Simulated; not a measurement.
# AgLi2Pb, r2SCAN: a self-consistent calculation at fixed positions

Program: an electronic-structure code (development build), plane waves with its own PAW datasets. The cell is strained, with displaced atoms. It was generated, and needn't be a real material.

## Input

Lengths are in Å, energies in eV and positions fractional. Keys for the starting density, mixing and convergence are left out.

```yaml
crystal:
  lattice:
    - [0.196881, 3.527956, 3.442334]
    - [3.268794, 0.259066, 3.380149]
    - [3.417464, 3.61444, 0.110396]
  atoms:
    - { symbol: Ag, position: [0.78913, 0.729438, 0.731791] }
    - { symbol: Li, position: [0.256339, 0.221294, 0.258271] }
    - { symbol: Pb, position: [0.975854, 0.935716, 0.008417] }
    - { symbol: Li, position: [0.428564, 0.548347, 0.526339] }
kpoints:
  mp_grid: { grid: [5, 5, 5], shift: [0.0, 0.5, 0.0] }
magnetization:
  spin_polarized: false
scf:
  occupations: { method: fermi_dirac }
  lower_state_search: "off"
hamiltonian:
  pseudopotentials: { kind: paw }
  xc: r2scan
basis:
  ecutwfc: 500
```

## Result

- Free energy: -19935.7333 eV per cell, -4983.9333 eV per atom (its zero depends on the PAW datasets)
- Energy extrapolated to zero smearing: -19935.7143 eV per cell
- Valence electrons: 39
- k-points at the start of the run: 63
- Spin: not polarised

Electrons near each atom are the smooth valence density's integral over a sphere (radii in Å: Ag 1.40, Li 1.40, Pb 1.40). The spheres may overlap, only waves up to 11 Å⁻¹ are summed, and the values aren't ionic charges.

| Atom | Electrons |
|---|---|
| Ag 1 | 18.11 |
| Li 2 | 2.72 |
| Pb 3 | 12.18 |
| Li 4 | 2.70 |

Long-wave Fourier components of the smooth valence density, as the integral over the cell of the density times exp(-iG·r), in electrons:

| h k l | d, Å | Re | Im |
|---|---|---|---|
| 1 1 1 | 4.076 | 6.19 | -8.18 |
| 0 0 1 | 3.907 | 5.58 | 12.4 |
| 1 0 0 | 3.767 | 10.7 | 12.5 |
| 0 1 0 | 3.681 | 4.89 | 16.4 |
| 1 0 1 | 3.424 | -5.25 | 3.40 |
| 1 1 0 | 3.353 | -6.42 | 6.04 |
| 0 1 1 | 3.232 | -5.53 | -1.56 |
| 1 1 2 | 2.481 | 19.2 | 3.50 |
| 2 1 1 | 2.457 | 18.0 | 1.66 |
| 1 2 1 | 2.339 | 16.4 | 5.46 |
| 0 1 -1 | 2.338 | 18.1 | 2.69 |
| 1 0 -1 | 2.314 | 17.4 | -1.51 |
| 1 -1 0 | 2.239 | 16.5 | -4.07 |
| 2 1 2 | 2.146 | 3.67 | 9.80 |

This state isn't known to be the ground state.
